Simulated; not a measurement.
# TiTl2, PBE with spin-orbit coupling: a self-consistent calculation at fixed positions

Program: an electronic-structure code (development build), plane waves with its own PAW datasets. The cell is a known structure type with other elements put in, at an estimated volume. It was generated, and needn't be a real material.

## Input

Lengths are in Å, energies in eV and positions fractional. Keys for the starting density, mixing and convergence are left out.

```yaml
crystal:
  lattice:
    - [3.444739, 0.0, 0.0]
    - [-1.722369, 2.983235, 0.0]
    - [-1.722369, 0.994412, 6.642882]
  atoms:
    - { symbol: Ti, position: [0.0, 0.0, 0.0], spin: 1, spin_axis: [-0.24839, 0.14341, 0.95799] }
    - { symbol: Tl, position: [0.75, 0.25, 0.25] }
    - { symbol: Tl, position: [0.25, 0.75, 0.75] }
kpoints:
  mp_grid: { grid: [6, 6, 3], shift: [0.5, 0.5, 0.0] }
magnetization:
  noncollinear: true
  spin_orbit: true
scf:
  occupations: { method: fermi_dirac }
hamiltonian:
  pseudopotentials: { kind: paw_fr }
  xc: pbe
basis:
  ecutwfc: 420
```

## Result

- Free energy: -25457.3092 eV per cell, -8485.7697 eV per atom (its zero depends on the PAW datasets)
- Energy extrapolated to zero smearing: -25457.2641 eV per cell
- Valence electrons: 38
- k-points at the start of the run: 54
- Spin: spinor wavefunctions, with every site's spin moment under 0.01 μB

Electrons near each atom are the smooth valence density's integral over a sphere (radii in Å: Ti 1.40, Tl 1.40). The spheres may overlap, only waves up to 11 Å⁻¹ are summed, and the values aren't ionic charges.

| Atom | Electrons |
|---|---|
| Ti 1 | 11.25 |
| Tl 2 | 11.52 |
| Tl 3 | 11.52 |

Long-wave Fourier components of the smooth valence density, as its integral over the cell times exp(-iG·r), in electrons:

| h k l | d, Å | Re | Im |
|---|---|---|---|
| 0 0 1 | 6.643 | 10.7 | 0.00 |
| 0 0 2 | 3.321 | -7.39 | 0.00 |
| 0 1 0 | 2.950 | 7.19 | 0.00 |
| 1 0 0 | 2.950 | 7.19 | 0.00 |
| 1 -1 -1 | 2.950 | 7.19 | 0.00 |
| 0 1 1 | 2.858 | -5.99 | 0.00 |
| 1 0 -1 | 2.858 | -5.99 | 0.00 |
| 1 -1 0 | 2.858 | -5.99 | 0.00 |
| 0 1 -1 | 2.559 | 17.6 | 0.00 |
| 1 0 1 | 2.559 | 17.6 | 0.00 |
| 1 -1 -2 | 2.559 | 17.6 | 0.00 |
| 0 1 2 | 2.388 | 5.85 | 0.00 |
| 1 0 -2 | 2.388 | 5.85 | 0.00 |
| 1 -1 1 | 2.388 | 5.85 | 0.00 |

This state isn't known to be the ground state.
